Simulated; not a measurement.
# K, a composed functional: a self-consistent calculation at fixed positions

Program: an electronic-structure code (development build), plane waves with its own PAW datasets. The cell matches entry 9011005 of the Crystallography Open Database, at 0.992 times its volume per atom.

## Input

Lengths are in Å, energies in eV and positions fractional. Keys for the starting density, mixing and convergence are left out.

```yaml
crystal:
  lattice:
    - [-2.60508789, 2.60508789, 2.60508789]
    - [2.60508789, -2.60508789, 2.60508789]
    - [2.60508789, 2.60508789, -2.60508789]
  atoms:
    - { symbol: K, position: [0.0, 0.0, 0.0] }
kpoints:
  mp_grid: { grid: [5, 5, 5], shift: [0.0, 0.0, 0.0] }
magnetization:
  spin_polarized: false
scf:
  occupations: { method: fermi_dirac }
  lower_state_search: "off"
hamiltonian:
  pseudopotentials: { kind: paw }
  xc:
    exchange: { pbe: { weight: 1.0, kappa: 0.641, mu: 0.1673 } }
    correlation: pbe
basis:
  ecutwfc: 420
```

## Result

- Free energy: -1523.3249 eV per cell, -1523.3249 eV per atom (its zero depends on the PAW datasets)
- Energy extrapolated to zero smearing: -1523.3110 eV per cell
- Valence electrons: 9
- k-points at the start of the run: 10
- Spin: not polarised

Electrons near each atom are the smooth valence density's integral over a sphere (radii in Å: K 1.40). The spheres may overlap, only waves up to 11 Å⁻¹ are summed, and the values aren't ionic charges.

| Atom | Electrons |
|---|---|
| K 1 | 7.80 |

Long-wave Fourier components of the smooth valence density, as its integral over the cell times exp(-iG·r), in electrons:

| h k l | d, Å | Re | Im |
|---|---|---|---|
| 1 0 0 | 3.684 | 5.85 | 0.00 |
| 0 0 1 | 3.684 | 5.85 | 0.00 |
| 0 1 0 | 3.684 | 5.85 | 0.00 |
| 0 1 -1 | 3.684 | 5.85 | 0.00 |
| 1 0 -1 | 3.684 | 5.85 | 0.00 |
| 1 -1 0 | 3.684 | 5.85 | 0.00 |
| 1 1 -1 | 2.605 | 4.39 | 0.00 |
| 1 -1 1 | 2.605 | 4.39 | 0.00 |
| 1 -1 -1 | 2.605 | 4.39 | 0.00 |
| 1 1 0 | 2.127 | 3.30 | 0.00 |
| 0 1 1 | 2.127 | 3.30 | 0.00 |
| 0 1 -2 | 2.127 | 3.30 | 0.00 |
| 0 2 -1 | 2.127 | 3.30 | 0.00 |
| 1 0 1 | 2.127 | 3.30 | 0.00 |

This state isn't known to be the ground state.
